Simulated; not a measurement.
# PdLa2Sb8, a composed functional: a self-consistent calculation at fixed positions

Program: an electronic-structure code (development build), plane waves with its own PAW datasets. The cell is a known structure type with other elements put in, then strained and with its atoms displaced. It was generated, and needn't be a real material.

## Input

Lengths are in Å, energies in eV and positions fractional. Keys for the starting density, mixing and convergence are left out.

```yaml
crystal:
  lattice:
    - [4.971327, -0.032328, -0.046895]
    - [-0.032328, 4.96258, -0.001719]
    - [-0.123217, -0.004516, 12.918203]
  atoms:
    - { symbol: Pd, position: [0.004115, 0.980063, 0.998419] }
    - { symbol: La, position: [0.00202, 0.001606, 0.301067] }
    - { symbol: La, position: [0.044279, 0.018819, 0.701364] }
    - { symbol: Sb, position: [0.50383, 0.027732, 0.513108] }
    - { symbol: Sb, position: [0.976371, 0.470308, 0.499621] }
    - { symbol: Sb, position: [0.545431, 0.026407, 0.117216] }
    - { symbol: Sb, position: [0.989852, 0.499306, 0.115013] }
    - { symbol: Sb, position: [0.486882, 0.000217, 0.887559] }
    - { symbol: Sb, position: [0.976699, 0.494664, 0.88649] }
    - { symbol: Sb, position: [0.492133, 0.519849, 0.307943] }
    - { symbol: Sb, position: [0.512564, 0.505429, 0.696743] }
kpoints:
  mp_grid: { grid: [4, 4, 2], shift: [0.0, 0.5, 0.0] }
magnetization:
  spin_polarized: false
scf:
  occupations: { method: fermi_dirac, width: 0.0922 }
  lower_state_search: "off"
hamiltonian:
  pseudopotentials: { kind: paw }
  xc: { exchange: { slater: 0.14, pbe: 0.86 }, correlation: vwn5 }
basis:
  ecutwfc: 420
```

## Result

- Free energy: -71680.7076 eV per cell, -6516.4280 eV per atom (its zero depends on the PAW datasets)
- Energy extrapolated to zero smearing: -71680.5920 eV per cell
- Valence electrons: 160
- k-points at the start of the run: 16
- Spin: not polarised

Electrons near each atom are the smooth valence density's integral over a sphere (radii in Å: Pd 1.40, La 1.40, Sb 1.40). The spheres may overlap, only waves up to 11 Å⁻¹ are summed, and the values aren't ionic charges.

| Atom | Electrons |
|---|---|
| Pd 1 | 17.33 |
| La 2 | 8.20 |
| La 3 | 8.22 |
| Sb 4 | 13.04 |
| Sb 5 | 13.03 |
| Sb 6 | 13.09 |
| Sb 7 | 13.09 |
| Sb 8 | 13.09 |
| Sb 9 | 13.09 |
| Sb 10 | 13.06 |
| Sb 11 | 13.07 |

Long-wave Fourier components of the smooth valence density, as its integral over the cell times exp(-iG·r), in electrons:

| h k l | d, Å | Re | Im |
|---|---|---|---|
| 0 0 1 | 12.916 | 15.9 | 1.10 |
| 0 0 2 | 6.458 | 15.3 | -1.10 |
| 1 0 0 | 4.970 | 5.54 | 4.83 |
| 0 1 0 | 4.962 | 5.30 | -3.90 |
| 1 0 -1 | 4.668 | 16.6 | 3.00 |
| 0 1 -1 | 4.633 | 17.6 | 3.02 |
| 0 1 1 | 4.631 | 19.2 | 4.74 |
| 1 0 1 | 4.609 | 21.6 | 0.34 |
| 0 0 3 | 4.306 | -2.98 | 2.77 |
| 1 0 -2 | 3.975 | 18.4 | 1.67 |
| 0 1 -2 | 3.937 | 23.4 | -1.28 |
| 0 1 2 | 3.933 | 17.8 | -4.69 |
| 1 0 2 | 3.903 | 24.4 | 4.44 |
| 1 -1 0 | 3.535 | -17.0 | -4.00 |

This state isn't known to be the ground state.
